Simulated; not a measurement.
# NbF6Li2SnMn3N, a composed functional: a self-consistent calculation at fixed positions

Program: an electronic-structure code (development build), plane waves with its own PAW datasets. The cell is a stack of two films. It was generated, and needn't be a real material.

## Input

Lengths are in Å, energies in eV and positions fractional. Keys for the starting density, mixing and convergence are left out.

```yaml
crystal:
  lattice:
    - [4.373139, 0.004814, -0.016098]
    - [0.005939, 5.328948, -0.022186]
    - [-0.02899, -0.032385, 7.884204]
  atoms:
    - { symbol: Nb, position: [0.281871, 0.981834, 0.072582] }
    - { symbol: F, position: [0.524325, 0.638265, 0.455799] }
    - { symbol: F, position: [0.561735, 0.126561, 0.267943] }
    - { symbol: F, position: [0.540646, 0.637633, 0.088953] }
    - { symbol: F, position: [0.045181, 0.280044, 0.451997] }
    - { symbol: F, position: [0.024949, 0.795616, 0.279416] }
    - { symbol: F, position: [0.012359, 0.290149, 0.089278] }
    - { symbol: Li, position: [0.791715, 0.453953, 0.252914] }
    - { symbol: Li, position: [0.754178, 0.989679, 0.448098] }
    - { symbol: Sn, position: [0.889658, 0.035656, 0.834865] }
    - { symbol: Mn, position: [0.384582, 0.322608, 0.64778] }
    - { symbol: Mn, position: [0.883813, 0.540659, 0.863107] }
    - { symbol: Mn, position: [0.390137, 0.810402, 0.669521] }
    - { symbol: "N", position: [0.39765, 0.565721, 0.849249] }
kpoints:
  mp_grid: { grid: [4, 4, 3], shift: [0.0, 0.0, 0.5] }
magnetization:
  spin_polarized: false
scf:
  occupations: { method: fermi_dirac }
  lower_state_search: "off"
hamiltonian:
  pseudopotentials: { kind: paw }
  xc: { exchange: r2scan, correlation: pbe }
basis:
  ecutwfc: 500
```

## Result

- Free energy: -27963.6215 eV per cell, -1997.4015 eV per atom (its zero depends on the PAW datasets)
- Energy extrapolated to zero smearing: -27963.4519 eV per cell
- Valence electrons: 125
- k-points at the start of the run: 26
- Spin: not polarised

Electrons near each atom are the smooth valence density's integral over a sphere (radii in Å: Nb 1.40, F 0.96, Li 1.40, Sn 1.40, Mn 1.40, N 1.02). The spheres may overlap, only waves up to 11 Å⁻¹ are summed, and the values aren't ionic charges.

| Atom | Electrons |
|---|---|
| Nb 1 | 11.12 |
| F 2 | 6.71 |
| F 3 | 6.77 |
| F 4 | 6.75 |
| F 5 | 6.71 |
| F 6 | 6.71 |
| F 7 | 6.80 |
| Li 8 | 3.53 |
| Li 9 | 3.49 |
| Sn 10 | 12.50 |
| Mn 11 | 14.21 |
| Mn 12 | 14.26 |
| Mn 13 | 14.61 |
| N 14 | 4.75 |

Long-wave Fourier components of the smooth valence density, as its integral over the cell times exp(-iG·r), in electrons:

| h k l | d, Å | Re | Im |
|---|---|---|---|
| 0 0 1 | 7.884 | 7.28 | 15.9 |
| 0 1 0 | 5.329 | -1.21 | 2.46 |
| 0 1 -1 | 4.432 | 4.52 | 11.2 |
| 0 1 1 | 4.398 | -0.92 | -4.34 |
| 1 0 0 | 4.373 | -5.40 | -6.32 |
| 0 0 2 | 3.942 | -9.30 | -2.90 |
| 1 0 -1 | 3.836 | 11.4 | 12.1 |
| 1 0 1 | 3.812 | 19.7 | 2.57 |
| 1 1 0 | 3.384 | 2.77 | -17.6 |
| 1 -1 0 | 3.377 | 2.62 | 6.02 |
| 0 1 -2 | 3.182 | -2.28 | 1.79 |
| 0 1 2 | 3.157 | -9.79 | -9.52 |
| 1 1 -1 | 3.122 | 1.45 | -12.8 |
| 1 -1 -1 | 3.105 | 2.35 | -12.7 |

This state isn't known to be the ground state.
